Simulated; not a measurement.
# Au3Cl6Sc, a composed functional: a self-consistent calculation at fixed positions

Program: an electronic-structure code (development build), plane waves with its own PAW datasets. The cell is a known structure type with other elements put in, then strained and with its atoms displaced. It was generated, and needn't be a real material.

## Input

Lengths are in Å, energies in eV and positions fractional. Keys for the starting density, mixing and convergence are left out.

```yaml
crystal:
  lattice:
    - [-0.003094, 4.81688, 4.927731]
    - [4.904939, -0.028992, 4.953629]
    - [4.889013, 4.826853, -0.013067]
  atoms:
    - { symbol: Au, position: [0.256047, 0.249685, 0.259553] }
    - { symbol: Au, position: [0.751422, 0.772476, 0.760167] }
    - { symbol: Au, position: [0.519008, 0.49709, 0.48976] }
    - { symbol: Cl, position: [0.239427, 0.803895, 0.753575] }
    - { symbol: Cl, position: [0.783938, 0.244833, 0.751652] }
    - { symbol: Cl, position: [0.760885, 0.234755, 0.220407] }
    - { symbol: Cl, position: [0.231265, 0.761426, 0.251214] }
    - { symbol: Cl, position: [0.769864, 0.760798, 0.212436] }
    - { symbol: Cl, position: [0.234665, 0.205324, 0.786636] }
    - { symbol: Sc, position: [0.00982, 0.987038, 0.001026] }
kpoints:
  mp_grid: { grid: [2, 2, 2], shift: [0, 0, 0] }
magnetization:
  spin_polarized: false
scf:
  occupations: { method: fermi_dirac }
hamiltonian:
  pseudopotentials: { kind: paw }
  xc:
    exchange: pbe
    correlation: pbe
    exx: [{ coeff: 0.203, omega: 1.146 }, { coeff: 0.046 }]
basis:
  ecutwfc: 420
```

## Result

The hybrid ran on the mesh above. Its free energy and density were then corrected to a 3×3×3 mesh, by adding the change that a PBE run showed between the two meshes.

- Free energy: -48069.8773 eV per cell, -4806.9877 eV per atom (its zero depends on the PAW datasets)
- Valence electrons: 110
- k-points at the start of the run: 8
- Spin: not polarised

Electrons near each atom are the smooth valence density's integral over a sphere (radii in Å: Au 1.40, Cl 1.28, Sc 1.40). The spheres may overlap, only waves up to 11 Å⁻¹ are summed, and the values aren't ionic charges.

| Atom | Electrons |
|---|---|
| Au 1 | 17.41 |
| Au 2 | 17.41 |
| Au 3 | 17.69 |
| Cl 4 | 6.37 |
| Cl 5 | 6.29 |
| Cl 6 | 6.29 |
| Cl 7 | 6.30 |
| Cl 8 | 6.29 |
| Cl 9 | 6.32 |
| Sc 10 | 10.58 |

Long-wave Fourier components of the smooth valence density, as its integral over the cell times exp(-iG·r), in electrons:

| h k l | d, Å | Re | Im |
|---|---|---|---|
| 0 1 0 | 5.678 | 0.09 | 0.12 |
| 0 0 1 | 5.653 | -3.30 | -0.98 |
| 1 0 0 | 5.638 | -3.71 | 1.27 |
| 1 1 1 | 5.633 | -4.36 | 0.84 |
| 1 1 0 | 4.947 | 4.17 | -1.53 |
| 0 1 1 | 4.899 | 4.57 | 7.30 |
| 1 0 1 | 4.836 | 3.93 | 2.57 |
| 1 2 1 | 3.485 | 38.4 | -6.64 |
| 1 0 -1 | 3.476 | 38.2 | -1.30 |
| 0 1 -1 | 3.472 | 38.4 | -2.58 |
| 1 -1 0 | 3.448 | 38.0 | -3.35 |
| 2 1 1 | 3.445 | 37.5 | -7.04 |
| 1 1 2 | 3.435 | 37.5 | -4.02 |
| 1 2 0 | 2.984 | -9.40 | 0.92 |

This state isn't known to be the ground state.
